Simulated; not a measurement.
# Y2Mn4, PBE: a self-consistent calculation at fixed positions

Program: an electronic-structure code (development build), plane waves with its own PAW datasets. The cell is strained, with displaced atoms. It was generated, and needn't be a real material.

## Input

Lengths are in Å, energies in eV and positions fractional. Keys for the starting density, mixing and convergence are left out.

```yaml
crystal:
  lattice:
    - [0.12301, 3.771914, 3.801848]
    - [3.780489, 0.11514, 3.809719]
    - [3.823911, 3.823208, 0.071717]
  atoms:
    - { symbol: "Y", position: [0.012243, 0.014388, 0.981179] }
    - { symbol: "Y", position: [0.261055, 0.225056, 0.232761] }
    - { symbol: Mn, position: [0.63681, 0.604548, 0.613189] }
    - { symbol: Mn, position: [0.11431, 0.628222, 0.642983] }
    - { symbol: Mn, position: [0.606433, 0.634157, 0.117205] }
    - { symbol: Mn, position: [0.651556, 0.140336, 0.610295] }
kpoints:
  mp_grid: { grid: [4, 4, 4], shift: [0.0, 0.0, 0.5] }
magnetization:
  spin_polarized: false
scf:
  occupations: { method: fermi_dirac }
  lower_state_search: "off"
hamiltonian:
  pseudopotentials: { kind: paw }
  xc: pbe
basis:
  ecutwfc: 420
```

## Result

- Free energy: -23291.1232 eV per cell, -3881.8539 eV per atom (its zero depends on the PAW datasets)
- Energy extrapolated to zero smearing: -23290.9486 eV per cell
- Valence electrons: 82
- k-points at the start of the run: 32
- Spin: not polarised

Electrons near each atom are the smooth valence density's integral over a sphere (radii in Å: Y 1.40, Mn 1.40). The spheres may overlap, only waves up to 11 Å⁻¹ are summed, and the values aren't ionic charges.

| Atom | Electrons |
|---|---|
| Y 1 | 9.01 |
| Y 2 | 9.03 |
| Mn 3 | 14.48 |
| Mn 4 | 14.51 |
| Mn 5 | 14.50 |
| Mn 6 | 14.55 |

Long-wave Fourier components of the smooth valence density, as its integral over the cell times exp(-iG·r), in electrons:

| h k l | d, Å | Re | Im |
|---|---|---|---|
| 1 1 1 | 4.450 | -13.9 | -8.30 |
| 0 0 1 | 4.338 | -9.35 | 11.0 |
| 0 1 0 | 4.271 | -10.3 | 8.25 |
| 1 0 0 | 4.259 | -8.83 | 11.1 |
| 1 1 0 | 3.769 | 3.80 | -2.08 |
| 0 1 1 | 3.737 | 1.18 | -1.20 |
| 1 0 1 | 3.737 | -2.30 | -0.13 |
| 1 1 2 | 2.703 | 9.10 | -4.27 |
| 1 2 1 | 2.682 | 9.37 | 0.68 |
| 2 1 1 | 2.675 | 8.23 | -1.62 |
| 0 1 -1 | 2.632 | 8.93 | 3.50 |
| 1 0 -1 | 2.627 | 8.44 | -7.80 |
| 1 -1 0 | 2.586 | 8.26 | -1.37 |
| 2 2 1 | 2.302 | 13.5 | -18.3 |

This state isn't known to be the ground state.
